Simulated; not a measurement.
# PrO2, PBEsol +U with spin-orbit coupling: a self-consistent calculation at fixed positions

Program: an electronic-structure code (development build), plane waves with its own PAW datasets. The cell is a known structure type with other elements put in, at an estimated volume, with no exact symmetry. It was generated, and needn't be a real material.

## Input

Lengths are in Å, energies in eV and positions fractional. Keys for the starting density, mixing and convergence are left out.

```yaml
crystal:
  lattice:
    - [0.0, 2.65877314, 2.65877314]
    - [2.65877314, 0.0, 2.65877314]
    - [2.65877314, 2.65877314, 0.0]
  atoms:
    - { symbol: Pr, position: [0.001516425, 0.984761134, 0.007058744] }
    - { symbol: O, position: [0.269768924, 0.237898861, 0.260028875] }
    - { symbol: O, position: [0.761552208, 0.782483245, 0.72169632] }
kpoints:
  mp_grid: { grid: [6, 6, 6], shift: [0.0, 0.0, 0.0] }
magnetization:
  noncollinear: true
  spin_orbit: true
scf:
  occupations: { method: fermi_dirac }
hamiltonian:
  pseudopotentials: { kind: paw_fr }
  xc: pbesol
  hubbard:
    projectors: all-electron-ortho-atomic
    sites: [{ species: Pr, l: f, u: 7.29, j: 0.45 }]
basis:
  ecutwfc: 420
```

## Result

- Free energy: -7970.3143 eV per cell, -2656.7714 eV per atom (its zero depends on the PAW datasets)
- Energy extrapolated to zero smearing: -7970.2810 eV per cell
- Valence electrons: 25
- k-points at the start of the run: 112
- Spin: spinor wavefunctions, with every site's spin moment under 0.01 μB

Electrons near each atom are the smooth valence density's integral over a sphere (radii in Å: Pr 1.40, O 0.95). The spheres may overlap, only waves up to 11 Å⁻¹ are summed, and the values aren't ionic charges.

| Atom | Electrons |
|---|---|
| Pr 1 | 10.66 |
| O 2 | 5.70 |
| O 3 | 5.71 |

Eigenvalues of the Hubbard occupation matrices (spin and orbital together):

- Pr 1 4f: 0.02 0.02 0.02 0.02 0.02 0.02 0.02 0.02 0.03 0.03 0.08 0.08 0.81 0.81

Long-wave Fourier components of the smooth valence density, as its integral over the cell times exp(-iG·r), in electrons:

| h k l | d, Å | Re | Im |
|---|---|---|---|
| 0 0 1 | 3.070 | 4.65 | -0.31 |
| 0 1 0 | 3.070 | 7.01 | 0.46 |
| 1 0 0 | 3.070 | 5.52 | -0.04 |
| 1 1 1 | 3.070 | 5.81 | 0.23 |
| 0 1 1 | 2.659 | -3.71 | 0.29 |
| 1 0 1 | 2.659 | -3.63 | 0.09 |
| 1 1 0 | 2.659 | -3.57 | 1.73 |
| 0 1 -1 | 1.880 | 7.14 | -0.39 |
| 1 0 -1 | 1.880 | 7.29 | -0.80 |
| 1 1 2 | 1.880 | 7.34 | -0.27 |
| 1 2 1 | 1.880 | 7.22 | -0.66 |
| 1 -1 0 | 1.880 | 7.28 | -0.38 |
| 2 1 1 | 1.880 | 7.26 | -1.06 |
| 0 1 2 | 1.603 | 1.24 | 0.02 |

A later search on this cell and these settings reached a state 353 meV per atom lower, so the state above isn't the ground state. An open f shell has many self-consistent states, and a run often ends in a higher one.
